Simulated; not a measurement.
# Se2Ta, r2SCAN: a self-consistent calculation at fixed positions

Program: an electronic-structure code (development build), plane waves with its own PAW datasets. The cell matches entry 4031648 of the Crystallography Open Database, at 1.004 times its volume per atom.

## Input

Lengths are in Å, energies in eV and positions fractional. Keys for the starting density, mixing and convergence are left out.

```yaml
crystal:
  lattice:
    - [1.72089629, 0.9935635, 6.41225885]
    - [-1.72089629, 0.9935635, 6.41225885]
    - [0.0, -1.98711699, 6.41225885]
  atoms:
    - { symbol: Se, position: [0.25, 0.25, 0.25] }
    - { symbol: Se, position: [0.75, 0.75, 0.75] }
    - { symbol: Ta, position: [0.0, 0.0, 0.0] }
kpoints:
  mp_grid: { grid: [6, 6, 6], shift: [0.5, 0.5, 0.5] }
magnetization:
  spin_polarized: false
scf:
  occupations: { method: gaussian, width: 0.2399 }
  lower_state_search: "off"
hamiltonian:
  pseudopotentials: { kind: paw }
  xc: r2scan
basis:
  ecutwfc: 500
```

## Result

- Free energy: -20903.2080 eV per cell, -6967.7360 eV per atom (its zero depends on the PAW datasets)
- Energy extrapolated to zero smearing: -20903.1766 eV per cell
- Valence electrons: 45
- k-points at the start of the run: 28
- Spin: not polarised

Electrons near each atom are the smooth valence density's integral over a sphere (radii in Å: Se 1.40, Ta 1.40). The spheres may overlap, only waves up to 11 Å⁻¹ are summed, and the values aren't ionic charges.

| Atom | Electrons |
|---|---|
| Se 1 | 15.25 |
| Se 2 | 15.25 |
| Ta 3 | 11.37 |

Long-wave Fourier components of the smooth valence density, as the integral over the cell of the density times exp(-iG·r), in electrons:

| h k l | d, Å | Re | Im |
|---|---|---|---|
| 1 1 1 | 6.412 | 10.9 | 0.00 |
| 2 2 2 | 3.206 | -15.7 | 0.00 |
| 0 0 1 | 2.946 | 6.41 | 0.00 |
| 0 1 0 | 2.946 | 6.41 | 0.00 |
| 1 0 0 | 2.946 | 6.41 | 0.00 |
| 0 1 1 | 2.847 | -14.9 | 0.00 |
| 1 0 1 | 2.847 | -14.9 | 0.00 |
| 1 1 0 | 2.847 | -14.9 | 0.00 |
| 1 1 2 | 2.534 | 24.5 | 0.00 |
| 1 2 1 | 2.534 | 24.5 | 0.00 |
| 2 1 1 | 2.534 | 24.5 | 0.00 |
| 1 2 2 | 2.356 | 4.58 | 0.00 |
| 2 1 2 | 2.356 | 4.58 | 0.00 |
| 2 2 1 | 2.356 | 4.58 | 0.00 |

This state isn't known to be the ground state.
